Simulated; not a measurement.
# Si2SmAg2, a composed functional: a self-consistent calculation at fixed positions

Program: an electronic-structure code (development build), plane waves with its own PAW datasets. The cell is strained, with displaced atoms. It was generated, and needn't be a real material.

## Input

Lengths are in Å, energies in eV and positions fractional. Keys for the starting density, mixing and convergence are left out.

```yaml
crystal:
  lattice:
    - [0.058523, 4.153361, -0.042099]
    - [4.221498, 0.058523, -0.028122]
    - [2.176065, 2.159916, -5.676059]
  atoms:
    - { symbol: Si, position: [0.401558, 0.333308, 0.253187] }
    - { symbol: Si, position: [0.625672, 0.610095, 0.732434] }
    - { symbol: Sm, position: [0.970864, 0.950901, 0.039104] }
    - { symbol: Ag, position: [0.748443, 0.25843, 0.512109] }
    - { symbol: Ag, position: [0.227566, 0.768451, 0.48771] }
kpoints:
  mp_grid: { grid: [5, 5, 3], shift: [0.0, 0.5, 0.0] }
magnetization:
  spin_polarized: false
scf:
  occupations: { method: fermi_dirac, width: 0.086 }
  lower_state_search: "off"
hamiltonian:
  pseudopotentials: { kind: paw }
  xc: { exchange: rpw86, correlation: pbe }
basis:
  ecutwfc: 420
```

## Result

- Free energy: -24870.5288 eV per cell, -4974.1058 eV per atom (its zero depends on the PAW datasets)
- Energy extrapolated to zero smearing: -24870.3723 eV per cell
- Valence electrons: 62
- k-points at the start of the run: 38
- Spin: not polarised

Electrons near each atom are the smooth valence density's integral over a sphere (radii in Å: Si 1.40, Sm 1.40, Ag 1.40). The spheres may overlap, only waves up to 11 Å⁻¹ are summed, and the values aren't ionic charges.

| Atom | Electrons |
|---|---|
| Si 1 | 3.49 |
| Si 2 | 3.47 |
| Sm 3 | 13.64 |
| Ag 4 | 18.39 |
| Ag 5 | 18.42 |

Long-wave Fourier components of the smooth valence density, as the integral over the cell of the density times exp(-iG·r), in electrons:

| h k l | d, Å | Re | Im |
|---|---|---|---|
| 0 0 1 | 5.640 | -21.1 | -3.22 |
| 0 1 1 | 3.969 | 9.36 | -0.06 |
| 0 1 0 | 3.936 | 8.70 | 2.75 |
| 1 0 1 | 3.921 | 4.24 | -0.89 |
| 1 0 0 | 3.872 | 9.49 | 2.35 |
| 1 1 1 | 3.002 | -14.6 | 2.62 |
| 1 -1 0 | 2.919 | -14.1 | -5.53 |
| 0 1 2 | 2.825 | 6.33 | -0.89 |
| 0 0 2 | 2.820 | 29.0 | -4.03 |
| 1 0 2 | 2.814 | 14.5 | -2.06 |
| 0 1 -1 | 2.790 | 5.61 | 4.64 |
| 1 0 -1 | 2.760 | 8.57 | 3.17 |
| 1 1 2 | 2.675 | 30.1 | -0.25 |
| 1 1 0 | 2.625 | 29.2 | 3.32 |

This state isn't known to be the ground state. Spin polarisation was switched off, and a magnetic state may lie much lower.
